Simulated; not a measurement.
# Ba3Ge2Al2, a composed functional: a self-consistent calculation at fixed positions

Program: an electronic-structure code (development build), plane waves with its own PAW datasets. The cell is a known structure type with other elements put in, then strained and with its atoms displaced. It was generated, and needn't be a real material.

## Input

Lengths are in Å, energies in eV and positions fractional. Keys for the starting density, mixing and convergence are left out.

```yaml
crystal:
  lattice:
    - [0.046648, -0.007212, 5.064857]
    - [4.12535, 0.014191, 0.038596]
    - [2.072381, 9.800797, -2.52702]
  atoms:
    - { symbol: Ba, position: [0.005138, 0.516409, 0.997341] }
    - { symbol: Ge, position: [0.318567, 0.719028, 0.737029] }
    - { symbol: Ge, position: [0.610743, 0.40338, 0.273265] }
    - { symbol: Al, position: [0.408278, 0.054185, 0.897509] }
    - { symbol: Al, position: [0.556047, 0.874216, 0.142013] }
    - { symbol: Ba, position: [0.168432, 0.874629, 0.390344] }
    - { symbol: Ba, position: [0.85744, 0.232629, 0.651017] }
kpoints:
  mp_grid: { grid: [3, 3, 1], shift: [0, 0, 0] }
magnetization:
  spin_polarized: false
scf:
  occupations: { method: fermi_dirac }
hamiltonian:
  pseudopotentials: { kind: paw }
  xc:
    exchange: pbe
    correlation: pbe
    exx: { coeff: 0.223, omega: 0.193 }
basis:
  ecutwfc: 420
```

## Result

The hybrid ran on the mesh above. Its free energy and density were then corrected to a 4×5×2 mesh, by adding the change that a PBE run showed between the two meshes.

- Free energy: -27530.3139 eV per cell, -3932.9020 eV per atom (its zero depends on the PAW datasets)
- Valence electrons: 64
- k-points at the start of the run: 5
- Spin: not polarised

Electrons near each atom are the smooth valence density's integral over a sphere (radii in Å: Ba 1.40, Ge 1.40, Al 1.40). The spheres may overlap, only waves up to 11 Å⁻¹ are summed, and the values aren't ionic charges.

| Atom | Electrons |
|---|---|
| Ba 1 | 7.42 |
| Ge 2 | 13.07 |
| Ge 3 | 13.14 |
| Al 4 | 2.25 |
| Al 5 | 2.44 |
| Ba 6 | 7.36 |
| Ba 7 | 7.45 |

Long-wave Fourier components of the smooth valence density, as its integral over the cell times exp(-iG·r), in electrons:

| h k l | d, Å | Re | Im |
|---|---|---|---|
| 0 0 1 | 9.790 | -2.37 | 1.37 |
| 1 0 -1 | 4.906 | -10.8 | -5.38 |
| 1 0 0 | 4.899 | -3.87 | -4.36 |
| 0 0 2 | 4.895 | -17.9 | 1.91 |
| 0 1 1 | 4.042 | -15.3 | 6.09 |
| 0 1 0 | 4.031 | -10.4 | 4.19 |
| 1 0 -2 | 4.007 | 11.9 | 2.61 |
| 1 0 1 | 3.995 | 13.5 | 5.72 |
| 0 1 2 | 3.498 | 3.90 | -1.83 |
| 0 1 -1 | 3.476 | 5.88 | -4.21 |
| 0 0 3 | 3.263 | 15.9 | -2.48 |
| 1 1 0 | 3.228 | 21.9 | -6.35 |
| 1 -1 -1 | 3.169 | 17.5 | 14.3 |
| 1 0 -3 | 3.102 | 20.7 | 5.35 |

This state isn't known to be the ground state.
